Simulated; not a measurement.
# B8Na8, PBE: a self-consistent calculation at fixed positions

Program: an electronic-structure code (development build), plane waves with its own PAW datasets. The cell is a known structure type with other elements put in, at an estimated volume. It was generated, and needn't be a real material.

## Input

Lengths are in Å, energies in eV and positions fractional. Keys for the starting density, mixing and convergence are left out.

```yaml
crystal:
  lattice:
    - [0.0, 5.932466, 0.0]
    - [5.507916, -2.966233, 0.0]
    - [-0.631532, 2.966233, -8.833557]
  atoms:
    - { symbol: B, position: [0.35321, 0.93379, 0.81219] }
    - { symbol: B, position: [0.23161, 0.56621, 0.68781] }
    - { symbol: B, position: [0.64679, 0.06621, 0.18781] }
    - { symbol: B, position: [0.76839, 0.43379, 0.31219] }
    - { symbol: B, position: [0.13678, 0.83853, 0.64345] }
    - { symbol: B, position: [0.9417, 0.66147, 0.85655] }
    - { symbol: B, position: [0.86322, 0.16147, 0.35655] }
    - { symbol: B, position: [0.0583, 0.33853, 0.14345] }
    - { symbol: Na, position: [0.68847, 0.34197, 0.64117] }
    - { symbol: Na, position: [0.98767, 0.15803, 0.85883] }
    - { symbol: Na, position: [0.31153, 0.65803, 0.35883] }
    - { symbol: Na, position: [0.01233, 0.84197, 0.14117] }
    - { symbol: Na, position: [0.46282, 0.69074, 0.95332] }
    - { symbol: Na, position: [0.7254, 0.80926, 0.54668] }
    - { symbol: Na, position: [0.53718, 0.30926, 0.04668] }
    - { symbol: Na, position: [0.2746, 0.19074, 0.45332] }
kpoints:
  mp_grid: { grid: [4, 4, 2], shift: [0.0, 0.0, 0.5] }
magnetization:
  spin_polarized: false
scf:
  occupations: { method: fermi_dirac, width: 0.0171 }
  lower_state_search: "off"
hamiltonian:
  pseudopotentials: { kind: paw }
  xc: pbe
basis:
  ecutwfc: 420
```

## Result

- Free energy: -13121.4410 eV per cell, -820.0901 eV per atom (its zero depends on the PAW datasets)
- Energy extrapolated to zero smearing: -13121.4347 eV per cell
- Valence electrons: 96
- k-points at the start of the run: 16
- Spin: not polarised

Electrons near each atom are the smooth valence density's integral over a sphere (radii in Å: B 1.15, Na 1.40). The spheres may overlap, only waves up to 11 Å⁻¹ are summed, and the values aren't ionic charges.

| Atom | Electrons |
|---|---|
| B 1 | 2.30 |
| B 2 | 2.29 |
| B 3 | 2.30 |
| B 4 | 2.29 |
| B 5 | 2.32 |
| B 6 | 2.32 |
| B 7 | 2.32 |
| B 8 | 2.32 |
| Na 9 | 8.29 |
| Na 10 | 8.29 |
| Na 11 | 8.29 |
| Na 12 | 8.29 |
| Na 13 | 8.34 |
| Na 14 | 8.34 |
| Na 15 | 8.34 |
| Na 16 | 8.34 |

Long-wave Fourier components of the smooth valence density, as its integral over the cell times exp(-iG·r), in electrons:

| h k l | d, Å | Re | Im |
|---|---|---|---|
| 1 0 0 | 5.053 | -2.99 | 0.00 |
| 1 -1 1 | 5.053 | -2.98 | 0.00 |
| 1 0 1 | 4.961 | -5.93 | 0.00 |
| 1 -1 0 | 4.961 | 5.93 | 0.00 |
| 0 1 -1 | 4.822 | -2.65 | 0.00 |
| 0 1 1 | 4.523 | 2.95 | 0.00 |
| 0 0 2 | 4.417 | 11.7 | 0.00 |
| 1 0 -1 | 3.974 | 7.99 | 0.00 |
| 1 -1 2 | 3.974 | -7.96 | 0.00 |
| 1 0 2 | 3.842 | 1.83 | 0.00 |
| 1 -1 -1 | 3.842 | 1.83 | 0.00 |
| 1 1 0 | 3.102 | 16.4 | 0.00 |
| 1 -2 1 | 3.102 | -16.4 | 0.00 |
| 1 1 1 | 3.038 | 24.0 | 0.00 |

This state isn't known to be the ground state.
